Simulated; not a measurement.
# AgS, a composed functional: a self-consistent calculation at fixed positions

Program: an electronic-structure code (development build), plane waves with its own PAW datasets. The cell is a known structure type with other elements put in, at an estimated volume. It was generated, and needn't be a real material.

## Input

Lengths are in Å, energies in eV and positions fractional. Keys for the starting density, mixing and convergence are left out.

```yaml
crystal:
  lattice:
    - [0.0, 2.723318, 2.723318]
    - [2.723318, 0.0, 2.723318]
    - [2.723318, 2.723318, 0.0]
  atoms:
    - { symbol: Ag, position: [0.0, 0.0, 0.0] }
    - { symbol: S, position: [0.25, 0.25, 0.25] }
kpoints:
  mp_grid: { grid: [6, 6, 6], shift: [0.0, 0.0, 0.0] }
magnetization:
  spin_polarized: false
scf:
  occupations: { method: fermi_dirac }
  lower_state_search: "off"
hamiltonian:
  pseudopotentials: { kind: paw }
  xc: { exchange: { slater: 0.17, rpw86: 0.83 }, correlation: pbe }
basis:
  ecutwfc: 420
```

## Result

- Free energy: -8502.2667 eV per cell, -4251.1334 eV per atom (its zero depends on the PAW datasets)
- Energy extrapolated to zero smearing: -8502.2386 eV per cell
- Valence electrons: 25
- k-points at the start of the run: 16
- Spin: not polarised

Electrons near each atom are the smooth valence density's integral over a sphere (radii in Å: Ag 1.40, S 1.32). The spheres may overlap, only waves up to 11 Å⁻¹ are summed, and the values aren't ionic charges.

| Atom | Electrons |
|---|---|
| Ag 1 | 18.33 |
| S 2 | 5.50 |

Long-wave Fourier components of the smooth valence density, as its integral over the cell times exp(-iG·r), in electrons:

| h k l | d, Å | Re | Im |
|---|---|---|---|
| 0 0 1 | 3.145 | 13.0 | -2.80 |
| 0 1 0 | 3.145 | 13.0 | -2.80 |
| 1 0 0 | 3.145 | 13.0 | -2.80 |
| 1 1 1 | 3.145 | 13.0 | 2.80 |
| 0 1 1 | 2.723 | 9.51 | 0.00 |
| 1 0 1 | 2.723 | 9.51 | 0.00 |
| 1 1 0 | 2.723 | 9.51 | 0.00 |
| 0 1 -1 | 1.926 | 8.57 | 0.00 |
| 1 0 -1 | 1.926 | 8.57 | 0.00 |
| 1 1 2 | 1.926 | 8.57 | 0.00 |
| 1 2 1 | 1.926 | 8.57 | 0.00 |
| 1 -1 0 | 1.926 | 8.57 | 0.00 |
| 2 1 1 | 1.926 | 8.57 | 0.00 |
| 0 1 2 | 1.642 | 6.04 | 0.17 |

This state isn't known to be the ground state.
